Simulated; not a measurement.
# Ca2F2Zn2Sn2, PBE: a self-consistent calculation at fixed positions

Program: an electronic-structure code (development build), plane waves with its own PAW datasets. The cell is a known structure type with other elements put in, then strained and with its atoms displaced. It was generated, and needn't be a real material.

## Input

Lengths are in Å, energies in eV and positions fractional. Keys for the starting density, mixing and convergence are left out.

```yaml
crystal:
  lattice:
    - [4.296906, 0.029872, 0.015635]
    - [0.029872, 4.322705, -0.04091]
    - [0.034447, -0.090136, 9.460386]
  atoms:
    - { symbol: Ca, position: [0.779774, 0.720332, 0.3624] }
    - { symbol: Ca, position: [0.189147, 0.247081, 0.653725] }
    - { symbol: F, position: [0.340622, 0.754253, 0.534104] }
    - { symbol: F, position: [0.709548, 0.293251, 0.516852] }
    - { symbol: Zn, position: [0.227099, 0.723208, 0.02358] }
    - { symbol: Zn, position: [0.687807, 0.296653, 0.016777] }
    - { symbol: Sn, position: [0.238759, 0.338929, 0.174992] }
    - { symbol: Sn, position: [0.812375, 0.808984, 0.825245] }
kpoints:
  mp_grid: { grid: [4, 4, 2], shift: [0.5, 0.0, 0.0] }
magnetization:
  spin_polarized: false
scf:
  occupations: { method: methfessel_paxton, width: 0.0383 }
  lower_state_search: "off"
hamiltonian:
  pseudopotentials: { kind: paw }
  xc: pbe
basis:
  ecutwfc: 420
```

## Result

- Free energy: -23941.3453 eV per cell, -2992.6682 eV per atom (its zero depends on the PAW datasets)
- Energy extrapolated to zero smearing: -23941.3452 eV per cell
- Valence electrons: 86
- k-points at the start of the run: 16
- Spin: not polarised

Electrons near each atom are the smooth valence density's integral over a sphere (radii in Å: Ca 1.40, F 0.96, Zn 1.40, Sn 1.40). The spheres may overlap, only waves up to 11 Å⁻¹ are summed, and the values aren't ionic charges.

| Atom | Electrons |
|---|---|
| Ca 1 | 8.31 |
| Ca 2 | 8.34 |
| F 3 | 6.67 |
| F 4 | 6.67 |
| Zn 5 | 11.50 |
| Zn 6 | 11.30 |
| Sn 7 | 12.57 |
| Sn 8 | 12.29 |

Long-wave Fourier components of the smooth valence density, as its integral over the cell times exp(-iG·r), in electrons:

| h k l | d, Å | Re | Im |
|---|---|---|---|
| 0 0 1 | 9.459 | 9.99 | -0.16 |
| 0 0 2 | 4.729 | 15.1 | -8.78 |
| 0 1 0 | 4.322 | -9.08 | 1.22 |
| 1 0 0 | 4.296 | 1.37 | -0.25 |
| 0 1 -1 | 3.960 | 2.66 | -9.46 |
| 1 0 1 | 3.923 | -4.61 | 0.76 |
| 0 1 1 | 3.903 | -8.36 | 9.42 |
| 1 0 -1 | 3.901 | 9.32 | -5.67 |
| 0 1 -2 | 3.221 | 17.4 | -5.63 |
| 1 0 2 | 3.192 | -35.3 | 5.17 |
| 1 0 -2 | 3.168 | 16.0 | -1.03 |
| 0 1 2 | 3.160 | -25.5 | 6.83 |
| 0 0 3 | 3.153 | -0.05 | -2.79 |
| 1 1 0 | 3.068 | 2.58 | 7.67 |

This state isn't known to be the ground state.
